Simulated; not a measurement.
# Cu2Na2Te2, r2SCAN with spin-orbit coupling: a self-consistent calculation at fixed positions

Program: an electronic-structure code (development build), plane waves with its own PAW datasets. The cell is strained, with displaced atoms. It was generated, and needn't be a real material.

## Input

Lengths are in Å, energies in eV and positions fractional. Keys for the starting density, mixing and convergence are left out.

```yaml
crystal:
  lattice:
    - [4.365325, -0.006226, 0.01267]
    - [-0.006226, 4.361167, 0.002515]
    - [0.020567, 0.004082, 7.094318]
  atoms:
    - { symbol: Cu, position: [0.714983, 0.273448, 0.485004] }
    - { symbol: Cu, position: [0.301422, 0.717377, 0.4883] }
    - { symbol: Na, position: [0.278015, 0.242186, 0.150104] }
    - { symbol: Na, position: [0.73858, 0.749422, 0.828709] }
    - { symbol: Te, position: [0.267414, 0.292731, 0.720643] }
    - { symbol: Te, position: [0.744473, 0.725265, 0.264515] }
kpoints:
  mp_grid: { grid: [4, 4, 3], shift: [0.0, 0.5, 0.5] }
magnetization:
  noncollinear: true
  spin_orbit: true
scf:
  occupations: { method: fermi_dirac, width: 0.0943 }
hamiltonian:
  pseudopotentials: { kind: paw_fr }
  xc: r2scan
basis:
  ecutwfc: 500
```

## Result

- Free energy: -30206.1685 eV per cell, -5034.3614 eV per atom (its zero depends on the PAW datasets)
- Energy extrapolated to zero smearing: -30206.1685 eV per cell
- Valence electrons: 88
- k-points at the start of the run: 24
- Spin: spinor wavefunctions, with every site's spin moment under 0.01 μB

Electrons near each atom are the smooth valence density's integral over a sphere (radii in Å: Cu 1.40, Na 1.40, Te 1.40). The spheres may overlap, only waves up to 11 Å⁻¹ are summed, and the values aren't ionic charges.

| Atom | Electrons |
|---|---|
| Cu 1 | 18.50 |
| Cu 2 | 18.54 |
| Na 3 | 8.28 |
| Na 4 | 8.28 |
| Te 5 | 14.28 |
| Te 6 | 14.29 |

Long-wave Fourier components of the smooth valence density, as the integral over the cell of the density times exp(-iG·r), in electrons:

| h k l | d, Å | Re | Im |
|---|---|---|---|
| 0 0 1 | 7.094 | -31.0 | -2.60 |
| 1 0 0 | 4.365 | -12.6 | 0.62 |
| 0 1 0 | 4.361 | -10.6 | 0.12 |
| 1 0 1 | 3.728 | 18.1 | 0.31 |
| 0 1 1 | 3.717 | 15.4 | -0.74 |
| 0 1 -1 | 3.713 | -2.59 | 1.34 |
| 1 0 -1 | 3.708 | -2.50 | -0.60 |
| 0 0 2 | 3.547 | 3.94 | 2.46 |
| 1 -1 0 | 3.090 | 5.82 | 1.47 |
| 1 1 0 | 3.081 | -2.34 | 1.41 |
| 1 -1 1 | 2.836 | 25.9 | -0.29 |
| 1 1 1 | 2.831 | -36.6 | -1.84 |
| 1 -1 -1 | 2.829 | 33.8 | -5.43 |
| 1 1 -1 | 2.821 | -28.9 | 2.73 |

This state isn't known to be the ground state.
